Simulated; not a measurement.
# SPr, PBE: a self-consistent calculation at fixed positions

Program: an electronic-structure code (development build), plane waves with its own PAW datasets. The cell is a known structure type with other elements put in, at an estimated volume. It was generated, and needn't be a real material.

## Input

Lengths are in Å, energies in eV and positions fractional. Keys for the starting density, mixing and convergence are left out.

```yaml
crystal:
  lattice:
    - [3.910255, 0.0, 0.0]
    - [0.0, 3.910255, 0.0]
    - [0.0, 0.0, 3.910255]
  atoms:
    - { symbol: S, position: [0.5, 0.5, 0.5] }
    - { symbol: Pr, position: [0.0, 0.0, 0.0] }
kpoints:
  mp_grid: { grid: [5, 5, 5], shift: [0.5, 0.5, 0.5] }
magnetization:
  spin_polarized: false
scf:
  occupations: { method: fermi_dirac }
  lower_state_search: "off"
hamiltonian:
  pseudopotentials: { kind: paw }
  xc: pbe
basis:
  ecutwfc: 420
```

## Result

- Free energy: -7838.6268 eV per cell, -3919.3134 eV per atom (its zero depends on the PAW datasets)
- Energy extrapolated to zero smearing: -7838.3258 eV per cell
- Valence electrons: 19
- k-points at the start of the run: 10
- Spin: not polarised

Electrons near each atom are the smooth valence density's integral over a sphere (radii in Å: S 1.32, Pr 1.40). The spheres may overlap, only waves up to 11 Å⁻¹ are summed, and the values aren't ionic charges.

| Atom | Electrons |
|---|---|
| S 1 | 5.16 |
| Pr 2 | 10.33 |

Long-wave Fourier components of the smooth valence density, as its integral over the cell times exp(-iG·r), in electrons:

| h k l | d, Å | Re | Im |
|---|---|---|---|
| 0 0 1 | 3.910 | 3.77 | 0.00 |
| 0 1 0 | 3.910 | 3.77 | 0.00 |
| 1 0 0 | 3.910 | 3.77 | 0.00 |
| 0 1 1 | 2.765 | 7.24 | 0.00 |
| 0 1 -1 | 2.765 | 7.24 | 0.00 |
| 1 0 1 | 2.765 | 7.24 | 0.00 |
| 1 0 -1 | 2.765 | 7.24 | 0.00 |
| 1 1 0 | 2.765 | 7.24 | 0.00 |
| 1 -1 0 | 2.765 | 7.24 | 0.00 |
| 1 1 1 | 2.258 | 2.24 | 0.00 |
| 1 1 -1 | 2.258 | 2.24 | 0.00 |
| 1 -1 1 | 2.258 | 2.24 | 0.00 |
| 1 -1 -1 | 2.258 | 2.24 | 0.00 |
| 0 0 2 | 1.955 | 3.06 | 0.00 |

This state isn't known to be the ground state.
